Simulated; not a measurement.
# P2Sr2Ag2, BLYP: a self-consistent calculation at fixed positions

Program: an electronic-structure code (development build), plane waves with its own PAW datasets. The cell is a slab in vacuum. It was generated, and needn't be a real material.

## Input

Lengths are in Å, energies in eV and positions fractional. Keys for the starting density, mixing and convergence are left out.

```yaml
crystal:
  lattice:
    - [8.306258, 0.0, 0.0]
    - [0.107967, 4.453202, 0.0]
    - [0.0, 0.0, 19.96717371]
  atoms:
    - { symbol: P, position: [0.246142, 0.871488, 0.5743013] }
    - { symbol: P, position: [0.730678, 0.369143, 0.49738303] }
    - { symbol: Sr, position: [0.008763, 0.933148, 0.42569871] }
    - { symbol: Sr, position: [0.508826, 0.948209, 0.43633136] }
    - { symbol: Ag, position: [0.774291, 0.850851, 0.56242048] }
    - { symbol: Ag, position: [0.24895, 0.421137, 0.49464956] }
kpoints:
  mp_grid: { grid: [2, 4, 1], shift: [0.0, 0.0, 0.0] }
magnetization:
  spin_polarized: false
scf:
  occupations: { method: fermi_dirac }
  lower_state_search: "off"
hamiltonian:
  pseudopotentials: { kind: paw }
  xc: blyp
efield:
  axis: 3
  dipole_correction: true
basis:
  ecutwfc: 420
```

## Result

- Free energy: -23843.8280 eV per cell, -3973.9713 eV per atom (its zero depends on the PAW datasets)
- Energy extrapolated to zero smearing: -23843.7105 eV per cell
- Valence electrons: 68
- k-points at the start of the run: 6
- Spin: not polarised

Electrons near each atom are the smooth valence density's integral over a sphere (radii in Å: P 1.39, Sr 1.40, Ag 1.40). The spheres may overlap, only waves up to 11 Å⁻¹ are summed, and the values aren't ionic charges.

| Atom | Electrons |
|---|---|
| P 1 | 3.99 |
| P 2 | 4.31 |
| Sr 3 | 7.95 |
| Sr 4 | 8.00 |
| Ag 5 | 17.93 |
| Ag 6 | 18.01 |

Long-wave Fourier components of the smooth valence density, as the integral over the cell of the density times exp(-iG·r), in electrons:

| h k l | d, Å | Re | Im |
|---|---|---|---|
| 0 0 1 | 19.967 | -63.2 | 0.64 |
| 0 0 2 | 9.984 | 50.3 | -1.54 |
| 1 0 0 | 8.304 | 2.37 | -0.30 |
| 1 0 1 | 7.667 | -7.17 | 1.65 |
| 1 0 -1 | 7.667 | 3.37 | 0.51 |
| 0 0 3 | 6.656 | -33.4 | 2.46 |
| 1 0 2 | 6.384 | 10.5 | -4.61 |
| 1 0 -2 | 6.384 | -9.07 | -2.11 |
| 1 0 3 | 5.193 | -12.1 | 8.89 |
| 1 0 -3 | 5.193 | 13.6 | 4.85 |
| 0 0 4 | 4.992 | 16.7 | -2.97 |
| 0 1 0 | 4.453 | 7.41 | 9.57 |
| 0 1 1 | 4.346 | -9.43 | -7.85 |
| 0 1 -1 | 4.346 | -1.21 | -7.95 |

This state isn't known to be the ground state.
